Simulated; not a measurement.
# V2Cl8, PBE +U: a self-consistent calculation at fixed positions

Program: an electronic-structure code (development build), plane waves with its own PAW datasets. The cell is a known structure type with other elements put in, at an estimated volume. It was generated, and needn't be a real material.

## Input

Lengths are in Å, energies in eV and positions fractional. Keys for the starting density, mixing and convergence are left out.

```yaml
crystal:
  lattice:
    - [6.183193, 0.0, 0.0]
    - [0.0, 7.209328, 0.0]
    - [-1.977645, 0.0, 5.727248]
  atoms:
    - { symbol: V, position: [0.5, 0.33737, 0.25], spin: 2.0 }
    - { symbol: V, position: [0.5, 0.66263, 0.75], spin: 2.0 }
    - { symbol: Cl, position: [0.2742, 0.6063, 0.0029] }
    - { symbol: Cl, position: [0.7258, 0.6063, 0.4971] }
    - { symbol: Cl, position: [0.7258, 0.3937, 0.9971] }
    - { symbol: Cl, position: [0.2742, 0.3937, 0.5029] }
    - { symbol: Cl, position: [0.2443, 0.1375, 0.0233] }
    - { symbol: Cl, position: [0.7557, 0.1375, 0.4767] }
    - { symbol: Cl, position: [0.7557, 0.8625, 0.9767] }
    - { symbol: Cl, position: [0.2443, 0.8625, 0.5233] }
kpoints:
  mp_grid: { grid: [3, 3, 3], shift: [0.0, 0.0, 0.0] }
magnetization:
  spin_polarized: true
scf:
  occupations: { method: tetrahedron }
hamiltonian:
  pseudopotentials: { kind: paw }
  xc: pbe
  hubbard:
    sites: [{ species: V, l: d, u_eff: 5.96 }]
    projectors: all-electron-ortho-atomic
basis:
  ecutwfc: 420
```

## Result

- Free energy: -14461.9385 eV per cell, -1446.1938 eV per atom (its zero depends on the PAW datasets)
- Valence electrons: 82
- k-points at the start of the run: 14 (the crystal's symmetry wasn't imposed)
- Spin: collinear
- Total spin moment of the cell: about 2.0 μB

Electrons near each atom are the smooth valence density's integral over a sphere (radii in Å: V 1.40, Cl 1.28). The spheres may overlap, only waves up to 11 Å⁻¹ are summed, and the values aren't ionic charges. The spin moments are the program's own, from other spheres that don't overlap.

| Atom | Electrons | Spin moment, μB |
|---|---|---|
| V 1 | 12.03 | 1.69 |
| V 2 | 12.03 | 1.69 |
| Cl 3 | 6.19 | -0.16 |
| Cl 4 | 6.19 | -0.16 |
| Cl 5 | 6.19 | -0.16 |
| Cl 6 | 6.19 | -0.16 |
| Cl 7 | 6.15 | -0.23 |
| Cl 8 | 6.14 | -0.25 |
| Cl 9 | 6.15 | -0.23 |
| Cl 10 | 6.14 | -0.25 |

Long-wave Fourier components of the smooth valence density, as the integral over the cell of the density times exp(-iG·r), in electrons:

| h k l | d, Å | Re | Im |
|---|---|---|---|
| 0 1 0 | 7.209 | -15.5 | 0.00 |
| 1 0 0 | 5.845 | -24.9 | 0.00 |
| 1 1 0 | 4.540 | 13.4 | 0.00 |
| 1 -1 0 | 4.540 | 13.5 | 0.00 |
| 0 1 1 | 4.484 | -19.2 | 0.00 |
| 0 1 -1 | 4.484 | 19.3 | 0.00 |
| 1 1 -1 | 4.100 | -19.2 | 0.00 |
| 1 -1 -1 | 4.100 | 19.2 | 0.00 |
| 0 2 0 | 3.605 | -7.13 | 0.00 |
| 1 1 1 | 3.186 | 12.2 | 0.00 |
| 1 -1 1 | 3.186 | -12.2 | 0.00 |
| 1 2 0 | 3.068 | 6.93 | 0.00 |
| 1 -2 0 | 3.068 | 6.95 | 0.00 |
| 0 2 1 | 3.051 | 12.3 | 0.00 |

This state isn't known to be the ground state.
